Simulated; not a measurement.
# SbP, B3LYP: a self-consistent calculation at fixed positions

Program: an electronic-structure code (development build), plane waves with its own PAW datasets. The cell is a known structure type with other elements put in, at an estimated volume. It was generated, and needn't be a real material.

## Input

Lengths are in Å, energies in eV and positions fractional. Keys for the starting density, mixing and convergence are left out.

```yaml
crystal:
  lattice:
    - [0.0, 3.018486, 3.018486]
    - [3.018486, 0.0, 3.018486]
    - [3.018486, 3.018486, 0.0]
  atoms:
    - { symbol: Sb, position: [0.0, 0.0, 0.0] }
    - { symbol: P, position: [0.25, 0.25, 0.25] }
kpoints:
  mp_grid: { grid: [3, 3, 3], shift: [0, 0, 0] }
magnetization:
  spin_polarized: false
scf:
  occupations: { method: fermi_dirac, width: 0.0121 }
hamiltonian:
  pseudopotentials: { kind: paw }
  xc: b3lyp
basis:
  ecutwfc: 420
```

## Result

The hybrid ran on the mesh above. Its free energy and density were then corrected to a 5×5×5 mesh, by adding the change that a BLYP run showed between the two meshes.

- Free energy: -7258.0136 eV per cell, -3629.0068 eV per atom (its zero depends on the PAW datasets)
- Valence electrons: 20
- k-points at the start of the run: 4
- Spin: not polarised

Electrons near each atom are the smooth valence density's integral over a sphere (radii in Å: Sb 1.40, P 1.39). The spheres may overlap, only waves up to 11 Å⁻¹ are summed, and the values aren't ionic charges.

| Atom | Electrons |
|---|---|
| Sb 1 | 13.11 |
| P 2 | 4.50 |

Long-wave Fourier components of the smooth valence density, as its integral over the cell times exp(-iG·r), in electrons:

| h k l | d, Å | Re | Im |
|---|---|---|---|
| 0 1 0 | 3.485 | 9.88 | -2.37 |
| 1 0 0 | 3.485 | 9.88 | -2.37 |
| 1 1 1 | 3.485 | 9.88 | 2.37 |
| 0 0 1 | 3.485 | 9.88 | -2.37 |
| 0 1 1 | 3.018 | 7.11 | 0.00 |
| 1 0 1 | 3.018 | 7.11 | 0.00 |
| 1 1 0 | 3.018 | 7.11 | 0.00 |
| 0 1 -1 | 2.134 | 6.87 | 0.00 |
| 1 0 -1 | 2.134 | 6.87 | 0.00 |
| 1 1 2 | 2.134 | 6.87 | 0.00 |
| 1 2 1 | 2.134 | 6.87 | 0.00 |
| 1 -1 0 | 2.134 | 6.87 | 0.00 |
| 2 1 1 | 2.134 | 6.87 | 0.00 |
| 0 1 2 | 1.820 | 5.18 | 0.06 |

This state isn't known to be the ground state.
